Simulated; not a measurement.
# F6FeNbHg4Na2, a composed functional: a self-consistent calculation at fixed positions

Program: an electronic-structure code (development build), plane waves with its own PAW datasets. The cell is a stack of two films. It was generated, and needn't be a real material.

## Input

Lengths are in Å, energies in eV and positions fractional. Keys for the starting density, mixing and convergence are left out.

```yaml
crystal:
  lattice:
    - [4.977479, 0.050019, -0.086554]
    - [2.532055, 4.316966, -0.121457]
    - [-0.197224, -0.205702, 11.687332]
  atoms:
    - { symbol: F, position: [0.017787, 0.689564, 0.169325] }
    - { symbol: F, position: [0.4052, 0.929232, 0.174753] }
    - { symbol: F, position: [0.836008, 0.253938, 0.176457] }
    - { symbol: F, position: [0.148516, 0.212837, 0.365595] }
    - { symbol: F, position: [0.744273, 0.095395, 0.369207] }
    - { symbol: F, position: [0.293641, 0.658476, 0.391744] }
    - { symbol: Fe, position: [0.750745, 0.624283, 0.05879] }
    - { symbol: Nb, position: [0.083382, 0.955005, 0.257006] }
    - { symbol: Hg, position: [0.54375, 0.10439, 0.533879] }
    - { symbol: Hg, position: [0.460555, 0.139611, 0.791449] }
    - { symbol: Hg, position: [0.861582, 0.379953, 0.527701] }
    - { symbol: Hg, position: [0.844596, 0.491317, 0.778937] }
    - { symbol: Na, position: [0.14689, 0.784735, 0.643685] }
    - { symbol: Na, position: [0.144658, 0.810232, 0.9044] }
kpoints:
  mp_grid: { grid: [4, 4, 2], shift: [0.0, 0.5, 0.5] }
magnetization:
  spin_polarized: false
scf:
  occupations: { method: fermi_dirac }
  lower_state_search: "off"
hamiltonian:
  pseudopotentials: { kind: paw }
  xc:
    exchange: { pbe: { weight: 1.0, kappa: 1.08, mu: 0.1451 } }
    correlation: { pbe: { weight: 1.0, beta: 0.0597 } }
basis:
  ecutwfc: 420
```

## Result

- Free energy: -71519.1826 eV per cell, -5108.5130 eV per atom (its zero depends on the PAW datasets)
- Energy extrapolated to zero smearing: -71518.9653 eV per cell
- Valence electrons: 169
- k-points at the start of the run: 16
- Spin: not polarised

Electrons near each atom are the smooth valence density's integral over a sphere (radii in Å: F 0.96, Fe 1.40, Nb 1.40, Hg 1.40, Na 1.40). The spheres may overlap, only waves up to 11 Å⁻¹ are summed, and the values aren't ionic charges.

| Atom | Electrons |
|---|---|
| F 1 | 6.84 |
| F 2 | 6.79 |
| F 3 | 6.91 |
| F 4 | 6.78 |
| F 5 | 6.77 |
| F 6 | 6.68 |
| Fe 7 | 15.30 |
| Nb 8 | 13.30 |
| Hg 9 | 18.70 |
| Hg 10 | 18.65 |
| Hg 11 | 18.67 |
| Hg 12 | 18.65 |
| Na 13 | 8.33 |
| Na 14 | 8.30 |

Long-wave Fourier components of the smooth valence density, as its integral over the cell times exp(-iG·r), in electrons:

| h k l | d, Å | Re | Im |
|---|---|---|---|
| 0 0 1 | 11.677 | -18.8 | 6.21 |
| 0 0 2 | 5.838 | -8.93 | -3.77 |
| 1 1 0 | 4.340 | -10.4 | -13.9 |
| 0 1 0 | 4.289 | 5.17 | -9.16 |
| 1 0 0 | 4.268 | 11.4 | 18.6 |
| 1 1 -1 | 4.132 | -2.27 | 12.4 |
| 0 1 -1 | 4.073 | -19.6 | 41.9 |
| 1 0 -1 | 4.023 | 9.46 | 15.0 |
| 1 1 1 | 4.006 | -13.6 | -29.1 |
| 1 0 1 | 3.994 | -1.19 | -12.4 |
| 0 1 1 | 3.981 | 0.81 | 16.7 |
| 0 0 3 | 3.892 | -36.5 | -10.3 |
| 1 1 -2 | 3.565 | 6.33 | -7.44 |
| 0 1 -2 | 3.516 | -21.6 | -7.00 |

This state isn't known to be the ground state.
